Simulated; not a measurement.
# HfCo2Sn, PBE: a self-consistent calculation at fixed positions

Program: an electronic-structure code (development build), plane waves with its own PAW datasets. The cell is strained, with displaced atoms. It was generated, and needn't be a real material.

## Input

Lengths are in Å, energies in eV and positions fractional. Keys for the starting density, mixing and convergence are left out.

```yaml
crystal:
  lattice:
    - [0.137606, 3.102718, 3.200117]
    - [3.233256, 0.108437, 3.229285]
    - [3.195826, 3.094457, 0.145867]
  atoms:
    - { symbol: Hf, position: [0.916883, 0.054978, 0.991151] }
    - { symbol: Co, position: [0.193726, 0.240218, 0.243221] }
    - { symbol: Co, position: [0.661872, 0.766847, 0.798158] }
    - { symbol: Sn, position: [0.487157, 0.460819, 0.534] }
kpoints:
  mp_grid: { grid: [5, 5, 5], shift: [0.5, 0.5, 0.5] }
magnetization:
  spin_polarized: false
scf:
  occupations: { method: fermi_dirac }
  lower_state_search: "off"
hamiltonian:
  pseudopotentials: { kind: paw }
  xc: pbe
basis:
  ecutwfc: 420
```

## Result

- Free energy: -31998.4329 eV per cell, -7999.6082 eV per atom (its zero depends on the PAW datasets)
- Energy extrapolated to zero smearing: -31998.3659 eV per cell
- Valence electrons: 74
- k-points at the start of the run: 63
- Spin: not polarised

Electrons near each atom are the smooth valence density's integral over a sphere (radii in Å: Hf 1.40, Co 1.39, Sn 1.40). The spheres may overlap, only waves up to 11 Å⁻¹ are summed, and the values aren't ionic charges.

| Atom | Electrons |
|---|---|
| Hf 1 | 24.23 |
| Co 2 | 16.94 |
| Co 3 | 16.90 |
| Sn 4 | 12.65 |

Long-wave Fourier components of the smooth valence density, as the integral over the cell of the density times exp(-iG·r), in electrons:

| h k l | d, Å | Re | Im |
|---|---|---|---|
| 1 1 1 | 3.740 | 5.46 | 2.17 |
| 0 1 0 | 3.569 | 11.4 | -8.89 |
| 1 0 0 | 3.530 | 4.90 | 7.62 |
| 0 0 1 | 3.517 | 14.7 | 2.43 |
| 0 1 1 | 3.141 | 0.89 | -1.05 |
| 1 1 0 | 3.136 | 2.15 | -4.99 |
| 1 0 1 | 3.042 | -1.26 | 0.40 |
| 1 2 1 | 2.283 | 39.5 | 6.30 |
| 2 1 1 | 2.224 | 30.9 | 24.7 |
| 1 1 2 | 2.220 | 38.3 | 6.61 |
| 1 0 -1 | 2.161 | 33.7 | 18.4 |
| 1 -1 0 | 2.152 | 31.9 | 18.2 |
| 0 1 -1 | 2.145 | 37.3 | -0.42 |
| 2 2 1 | 1.941 | 8.10 | 4.24 |

This state isn't known to be the ground state. Spin polarisation was switched off, and a magnetic state may lie much lower.
